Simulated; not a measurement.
# TiGa11N12, PBEsol +U: a self-consistent calculation at fixed positions

Program: an electronic-structure code (development build), plane waves with its own PAW datasets. The cell is a crystal's, with a point defect. It was generated, and needn't be a real material.

## Input

Lengths are in Å, energies in eV and positions fractional. Keys for the starting density, mixing and convergence are left out.

```yaml
crystal:
  lattice:
    - [0.0, 4.54523439, 4.54523439]
    - [4.54523439, 0.0, 4.54523439]
    - [6.81785159, 6.81785159, 0.0]
  atoms:
    - { symbol: Ti, position: [0.0, 0.0, 0.0], spin: 1.0 }
    - { symbol: Ga, position: [0.0, 0.0, 0.333333333] }
    - { symbol: Ga, position: [0.0, 0.0, 0.666666667] }
    - { symbol: Ga, position: [0.0, 0.5, 0.0] }
    - { symbol: Ga, position: [0.0, 0.5, 0.333333333] }
    - { symbol: Ga, position: [0.0, 0.5, 0.666666667] }
    - { symbol: Ga, position: [0.5, 0.0, 0.0] }
    - { symbol: Ga, position: [0.5, 0.0, 0.333333333] }
    - { symbol: Ga, position: [0.5, 0.0, 0.666666667] }
    - { symbol: Ga, position: [0.5, 0.5, 0.0] }
    - { symbol: Ga, position: [0.5, 0.5, 0.333333333] }
    - { symbol: Ga, position: [0.5, 0.5, 0.666666667] }
    - { symbol: "N", position: [0.130838913, 0.130838913, 0.087225942] }
    - { symbol: "N", position: [0.125, 0.125, 0.416666667] }
    - { symbol: "N", position: [0.130838913, 0.130838913, 0.738322174] }
    - { symbol: "N", position: [0.130838913, 0.607483262, 0.087225942] }
    - { symbol: "N", position: [0.125, 0.625, 0.416666667] }
    - { symbol: "N", position: [0.125, 0.625, 0.75] }
    - { symbol: "N", position: [0.607483262, 0.130838913, 0.087225942] }
    - { symbol: "N", position: [0.625, 0.125, 0.416666667] }
    - { symbol: "N", position: [0.625, 0.125, 0.75] }
    - { symbol: "N", position: [0.625, 0.625, 0.083333333] }
    - { symbol: "N", position: [0.625, 0.625, 0.416666667] }
    - { symbol: "N", position: [0.625, 0.625, 0.75] }
kpoints:
  mp_grid: { grid: [4, 4, 3], shift: [0.5, 0.5, 0.0] }
magnetization:
  spin_polarized: true
scf:
  occupations: { method: fermi_dirac, width: 0.0373 }
hamiltonian:
  pseudopotentials: { kind: paw }
  xc: pbesol
  hubbard:
    projectors: all-electron-ortho-atomic
    sites: [{ species: Ti, l: d, u_eff: 4.26 }]
basis:
  ecutwfc: 420
```

## Result

- Free energy: -48201.9681 eV per cell, -2008.4153 eV per atom (its zero depends on the PAW datasets)
- Energy extrapolated to zero smearing: -48201.9681 eV per cell
- Valence electrons: 215
- k-points at the start of the run: 16
- Spin: collinear

Electrons near each atom are the smooth valence density's integral over a sphere (radii in Å: Ti 1.40, Ga 1.40, N 1.02). The spheres may overlap, only waves up to 11 Å⁻¹ are summed, and the values aren't ionic charges. The spin moments are the program's own, from other spheres that don't overlap.

| Atom | Electrons | Spin moment, μB |
|---|---|---|
| Ti 1 | 11.29 | 0.71 |
| Ga 2 | 12.87 | 0.00 |
| Ga 3 | 12.87 | 0.00 |
| Ga 4 | 12.92 | 0.00 |
| Ga 5 | 12.88 | 0.00 |
| Ga 6 | 12.88 | 0.00 |
| Ga 7 | 12.92 | 0.00 |
| Ga 8 | 12.88 | 0.00 |
| Ga 9 | 12.88 | 0.00 |
| Ga 10 | 12.92 | 0.00 |
| Ga 11 | 12.85 | 0.00 |
| Ga 12 | 12.85 | 0.00 |
| N 13 | 5.00 | -0.01 |
| N 14 | 4.94 | 0.00 |
| N 15 | 4.99 | -0.01 |
| N 16 | 5.00 | -0.01 |
| N 17 | 4.94 | 0.00 |
| N 18 | 4.94 | 0.00 |
| N 19 | 5.00 | -0.01 |
| N 20 | 4.94 | 0.00 |
| N 21 | 4.94 | 0.00 |
| N 22 | 4.94 | 0.00 |
| N 23 | 4.94 | 0.00 |
| N 24 | 4.94 | 0.00 |

Eigenvalues of the Hubbard occupation matrices (spin up; spin down):

- Ti 1 3d: 0.08 0.19 0.21 0.22 0.98; 0.06 0.07 0.17 0.19 0.19

Long-wave Fourier components of the smooth valence density, as its integral over the cell times exp(-iG·r), in electrons:

| h k l | d, Å | Re | Im |
|---|---|---|---|
| 0 0 1 | 7.873 | -1.74 | -0.34 |
| 1 1 1 | 5.567 | -2.12 | 0.49 |
| 0 1 1 | 5.248 | -2.46 | -0.14 |
| 1 0 1 | 5.248 | -2.46 | -0.14 |
| 0 1 0 | 5.248 | -2.06 | -0.77 |
| 1 0 0 | 5.248 | -2.06 | -0.77 |
| 1 1 2 | 4.545 | -2.15 | 0.69 |
| 1 1 0 | 4.545 | -2.75 | 0.00 |
| 0 0 2 | 3.936 | -2.02 | -0.96 |
| 0 1 2 | 3.819 | -2.85 | -0.08 |
| 1 0 2 | 3.819 | -2.85 | -0.08 |
| 0 1 -1 | 3.819 | -1.99 | -0.32 |
| 1 0 -1 | 3.819 | -1.99 | -0.32 |
| 1 1 3 | 3.214 | -1.68 | 0.00 |

This state isn't known to be the ground state.
